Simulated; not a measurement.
# Fe2Se8Sc3, PBE +U: a self-consistent calculation at fixed positions

Program: an electronic-structure code (development build), plane waves with its own PAW datasets. The cell is a crystal's, with a point defect. It was generated, and needn't be a real material.

## Input

Lengths are in Å, energies in eV and positions fractional. Keys for the starting density, mixing and convergence are left out.

```yaml
crystal:
  lattice:
    - [0.090737, 5.605261, 5.460588]
    - [5.330657, 0.068575, 5.48275]
    - [5.36459, 5.661356, 0.034642]
  atoms:
    - { symbol: Fe, position: [0.127689, 0.117938, 0.124324], spin: 4.0 }
    - { symbol: Fe, position: [0.867866, 0.880079, 0.879217], spin: 4.0 }
    - { symbol: Se, position: [0.255593, 0.255846, 0.257569] }
    - { symbol: Se, position: [0.270753, 0.743122, 0.743991] }
    - { symbol: Se, position: [0.255285, 0.253331, 0.741773] }
    - { symbol: Se, position: [0.747118, 0.265204, 0.742533] }
    - { symbol: Se, position: [0.735424, 0.254817, 0.258937] }
    - { symbol: Se, position: [0.744126, 0.742258, 0.743035] }
    - { symbol: Se, position: [0.251559, 0.734589, 0.259851] }
    - { symbol: Se, position: [0.748893, 0.747441, 0.261726] }
    - { symbol: Sc, position: [0.994831, 0.500733, 0.50204] }
    - { symbol: Sc, position: [0.503226, 0.504262, 0.994059] }
    - { symbol: Sc, position: [0.497871, 0.008629, 0.496266] }
kpoints:
  mp_grid: { grid: [3, 3, 3], shift: [0.0, 0.5, 0.5] }
magnetization:
  spin_polarized: true
scf:
  occupations: { method: fermi_dirac }
hamiltonian:
  pseudopotentials: { kind: paw }
  xc: pbe
  hubbard: { projectors: atomic, sites: [{ species: Fe, l: d, u_eff: 4.34 }] }
total_charge: 1
basis:
  ecutwfc: 420
```

## Result

- Free energy: -59135.4782 eV per cell, -4548.8829 eV per atom (its zero depends on the PAW datasets)
- Energy extrapolated to zero smearing: -59135.3542 eV per cell
- Valence electrons: 192
- k-points at the start of the run: 14
- Spin: collinear
- Total spin moment of the cell: about 6.0 μB

Electrons near each atom are the smooth valence density's integral over a sphere (radii in Å: Fe 1.40, Se 1.40, Sc 1.40). The spheres may overlap, only waves up to 11 Å⁻¹ are summed, and the values aren't ionic charges. The spin moments are the program's own, from other spheres that don't overlap.

| Atom | Electrons | Spin moment, μB |
|---|---|---|
| Fe 1 | 15.18 | 3.38 |
| Fe 2 | 15.13 | 3.40 |
| Se 3 | 15.12 | -0.03 |
| Se 4 | 14.91 | -0.17 |
| Se 5 | 14.96 | -0.12 |
| Se 6 | 15.02 | -0.15 |
| Se 7 | 14.93 | -0.14 |
| Se 8 | 15.15 | -0.03 |
| Se 9 | 15.00 | -0.16 |
| Se 10 | 14.97 | -0.14 |
| Sc 11 | 9.60 | 0.04 |
| Sc 12 | 9.58 | 0.04 |
| Sc 13 | 9.58 | 0.04 |

Long-wave Fourier components of the smooth valence density, as its integral over the cell times exp(-iG·r), in electrons:

| h k l | d, Å | Re | Im |
|---|---|---|---|
| 1 1 1 | 6.366 | 13.9 | -0.31 |
| 0 0 1 | 6.311 | 5.39 | 0.06 |
| 0 1 0 | 6.260 | 6.30 | -0.10 |
| 1 0 0 | 6.224 | 5.29 | 0.71 |
| 1 0 1 | 5.598 | -9.40 | -1.38 |
| 1 1 0 | 5.454 | -8.76 | -0.29 |
| 0 1 1 | 5.301 | -7.15 | -0.59 |
| 2 1 1 | 3.910 | -33.4 | 0.11 |
| 0 1 -1 | 3.902 | 18.2 | 1.77 |
| 1 1 2 | 3.894 | -33.2 | 0.38 |
| 1 2 1 | 3.821 | -32.9 | 0.60 |
| 1 -1 0 | 3.806 | 18.1 | -0.39 |
| 1 0 -1 | 3.781 | 18.0 | 1.31 |
| 2 1 2 | 3.377 | -24.2 | -0.58 |

This state isn't known to be the ground state.
